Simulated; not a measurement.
# TeSm, a composed functional +U: a self-consistent calculation at fixed positions

Program: an electronic-structure code (development build), plane waves with its own PAW datasets. The system is an isolated atom, molecule or cluster in a periodic box.

## Input

Lengths are in Å, energies in eV and positions fractional. Keys for the starting density, mixing and convergence are left out.

```yaml
crystal:
  lattice:
    - [15.390978, 0.0, 0.0]
    - [0.0, 9.592098, 0.0]
    - [0.0, 0.0, 10.29702]
  atoms:
    - { symbol: Te, position: [0.537288, 0.323739, 0.489198] }
    - { symbol: Sm, position: [0.30443, 0.222038, 0.61391] }
kpoints:
  mp_grid: { grid: [1, 1, 1], shift: [0.0, 0.0, 0.0] }
magnetization:
  spin_polarized: false
scf:
  occupations: { method: fermi_dirac, width: 0.0113 }
hamiltonian:
  pseudopotentials: { kind: paw }
  xc: { exchange: rpw86, correlation: lyp }
  hubbard:
    projectors: all-electron-ortho-atomic
    sites: [{ species: Sm, l: f, u_eff: 5.9 }]
basis:
  ecutwfc: 420
```

## Result

- Free energy: -15319.8078 eV per cell, -7659.9039 eV per atom (its zero depends on the PAW datasets)
- Energy extrapolated to zero smearing: -15319.7919 eV per cell
- Valence electrons: 32
- k-points at the start of the run: 1
- Spin: not polarised

Electrons near each atom are the smooth valence density's integral over a sphere (radii in Å: Te 1.40, Sm 1.40). The spheres may overlap, only waves up to 11 Å⁻¹ are summed, and the values aren't ionic charges.

| Atom | Electrons |
|---|---|
| Te 1 | 13.88 |
| Sm 2 | 13.59 |

Eigenvalues of the Hubbard occupation matrices (for one spin):

- Sm 2 4f: 0.00 0.00 0.00 0.00 1.00 1.00 1.00

Long-wave Fourier components of the smooth valence density, as its integral over the cell times exp(-iG·r), in electrons:

| h k l | d, Å | Re | Im |
|---|---|---|---|
| 1 0 0 | 15.391 | -20.7 | -10.5 |
| 0 0 1 | 10.297 | -26.4 | 8.49 |
| 0 1 0 | 9.592 | -4.33 | -27.9 |
| 1 0 1 | 8.558 | 27.2 | 4.49 |
| 1 0 -1 | 8.558 | 9.30 | 8.73 |
| 1 1 0 | 8.141 | -4.24 | 13.8 |
| 1 -1 0 | 8.141 | 15.6 | -21.4 |
| 2 0 0 | 7.696 | 2.58 | 2.14 |
| 0 1 1 | 7.019 | 12.5 | 25.0 |
| 0 1 -1 | 7.019 | -3.27 | 21.0 |
| 1 1 1 | 6.386 | 0.17 | -21.6 |
| 1 1 -1 | 6.386 | 1.56 | -3.37 |
| 1 -1 1 | 6.386 | -8.53 | 25.9 |
| 1 -1 -1 | 6.386 | -15.3 | 11.3 |

This state isn't known to be the ground state.
